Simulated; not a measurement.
# K2PdC2, r2SCAN: a self-consistent calculation at fixed positions

Program: an electronic-structure code (development build), plane waves with its own PAW datasets. The cell is a known structure type with other elements put in, then strained and with its atoms displaced. It was generated, and needn't be a real material.

## Input

Lengths are in Å, energies in eV and positions fractional. Keys for the starting density, mixing and convergence are left out.

```yaml
crystal:
  lattice:
    - [2.422895, 4.406958, 0.141318]
    - [-2.613077, 4.51676, -0.019654]
    - [0.151641, 0.066171, 5.261877]
  atoms:
    - { symbol: K, position: [0.329467, 0.344628, 0.284307] }
    - { symbol: K, position: [0.666989, 0.661189, 0.730847] }
    - { symbol: Pd, position: [0.003268, 0.987148, 0.996256] }
    - { symbol: C, position: [0.982404, 0.007206, 0.379488] }
    - { symbol: C, position: [9.4e-05, 0.015917, 0.633999] }
kpoints:
  mp_grid: { grid: [4, 4, 4], shift: [0.5, 0.5, 0.5] }
magnetization:
  spin_polarized: false
scf:
  occupations: { method: cold, width: 0.2325 }
  lower_state_search: "off"
hamiltonian:
  pseudopotentials: { kind: paw }
  xc: r2scan
basis:
  ecutwfc: 500
```

## Result

- Free energy: -10573.9992 eV per cell, -2114.7998 eV per atom (its zero depends on the PAW datasets)
- Energy extrapolated to zero smearing: -10573.9992 eV per cell
- Valence electrons: 44
- k-points at the start of the run: 32
- Spin: not polarised

Electrons near each atom are the smooth valence density's integral over a sphere (radii in Å: K 1.40, Pd 1.40, C 1.06). The spheres may overlap, only waves up to 11 Å⁻¹ are summed, and the values aren't ionic charges.

| Atom | Electrons |
|---|---|
| K 1 | 7.85 |
| K 2 | 7.86 |
| Pd 3 | 17.68 |
| C 4 | 4.08 |
| C 5 | 4.15 |

Long-wave Fourier components of the smooth valence density, as its integral over the cell times exp(-iG·r), in electrons:

| h k l | d, Å | Re | Im |
|---|---|---|---|
| 0 0 1 | 5.253 | 8.43 | 0.68 |
| 0 1 0 | 4.463 | 13.9 | 0.85 |
| 1 1 0 | 4.457 | 15.0 | 0.82 |
| 1 0 0 | 4.297 | 14.4 | -0.02 |
| 0 1 -1 | 3.471 | 19.5 | 1.16 |
| 1 1 1 | 3.447 | 20.2 | 0.69 |
| 1 0 1 | 3.440 | 0.55 | 0.32 |
| 1 1 -1 | 3.352 | -0.11 | 0.01 |
| 0 1 1 | 3.335 | 0.92 | 2.25 |
| 1 0 -1 | 3.223 | 18.7 | -0.31 |
| 0 0 2 | 2.626 | 1.97 | 1.33 |
| 1 2 0 | 2.609 | 22.6 | 0.88 |
| 1 -1 0 | 2.513 | 21.7 | -0.29 |
| 2 1 0 | 2.510 | 21.7 | 0.56 |

This state isn't known to be the ground state.
